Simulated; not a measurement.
# SrSn2Ag2, PBE: a self-consistent calculation at fixed positions

Program: an electronic-structure code (development build), plane waves with its own PAW datasets. The cell is strained, with displaced atoms. It was generated, and needn't be a real material.

## Input

Lengths are in Å, energies in eV and positions fractional. Keys for the starting density, mixing and convergence are left out.

```yaml
crystal:
  lattice:
    - [-0.090782, 4.63036, -0.055997]
    - [4.761903, -0.090782, 0.041625]
    - [2.283284, 2.340115, -5.866708]
  atoms:
    - { symbol: Sr, position: [0.008308, 0.987222, 0.022416] }
    - { symbol: Sn, position: [0.369397, 0.374836, 0.244141] }
    - { symbol: Sn, position: [0.625618, 0.63252, 0.742755] }
    - { symbol: Ag, position: [0.725141, 0.239884, 0.506225] }
    - { symbol: Ag, position: [0.251628, 0.750457, 0.49965] }
kpoints:
  mp_grid: { grid: [4, 4, 3], shift: [0.0, 0.0, 0.0] }
magnetization:
  spin_polarized: false
scf:
  occupations: { method: tetrahedron }
  lower_state_search: "off"
hamiltonian:
  pseudopotentials: { kind: paw }
  xc: pbe
basis:
  ecutwfc: 420
```

## Result

- Free energy: -30775.3788 eV per cell, -6155.0758 eV per atom (its zero depends on the PAW datasets)
- Valence electrons: 76
- k-points at the start of the run: 26
- Spin: not polarised

Electrons near each atom are the smooth valence density's integral over a sphere (radii in Å: Sr 1.40, Sn 1.40, Ag 1.40). The spheres may overlap, only waves up to 11 Å⁻¹ are summed, and the values aren't ionic charges.

| Atom | Electrons |
|---|---|
| Sr 1 | 7.99 |
| Sn 2 | 12.32 |
| Sn 3 | 12.33 |
| Ag 4 | 18.12 |
| Ag 5 | 18.12 |

Long-wave Fourier components of the smooth valence density, as its integral over the cell times exp(-iG·r), in electrons:

| h k l | d, Å | Re | Im |
|---|---|---|---|
| 0 0 1 | 5.858 | -26.2 | -0.48 |
| 0 1 0 | 4.435 | -7.08 | 0.90 |
| 0 1 1 | 4.383 | -9.12 | -0.68 |
| 1 0 1 | 4.338 | -6.78 | -2.00 |
| 1 0 0 | 4.269 | -10.6 | -0.76 |
| 1 -1 0 | 3.383 | -4.20 | -1.17 |
| 1 1 1 | 3.256 | -4.16 | -2.24 |
| 0 1 -1 | 3.044 | 15.1 | 0.19 |
| 1 0 2 | 3.019 | 14.7 | -0.44 |
| 0 1 2 | 2.994 | 15.5 | -0.25 |
| 1 -1 1 | 2.967 | 29.2 | -0.64 |
| 1 0 -1 | 2.950 | 18.6 | 0.33 |
| 0 0 2 | 2.929 | 13.0 | -3.48 |
| 1 -1 -1 | 2.893 | 28.8 | 1.54 |

This state isn't known to be the ground state.
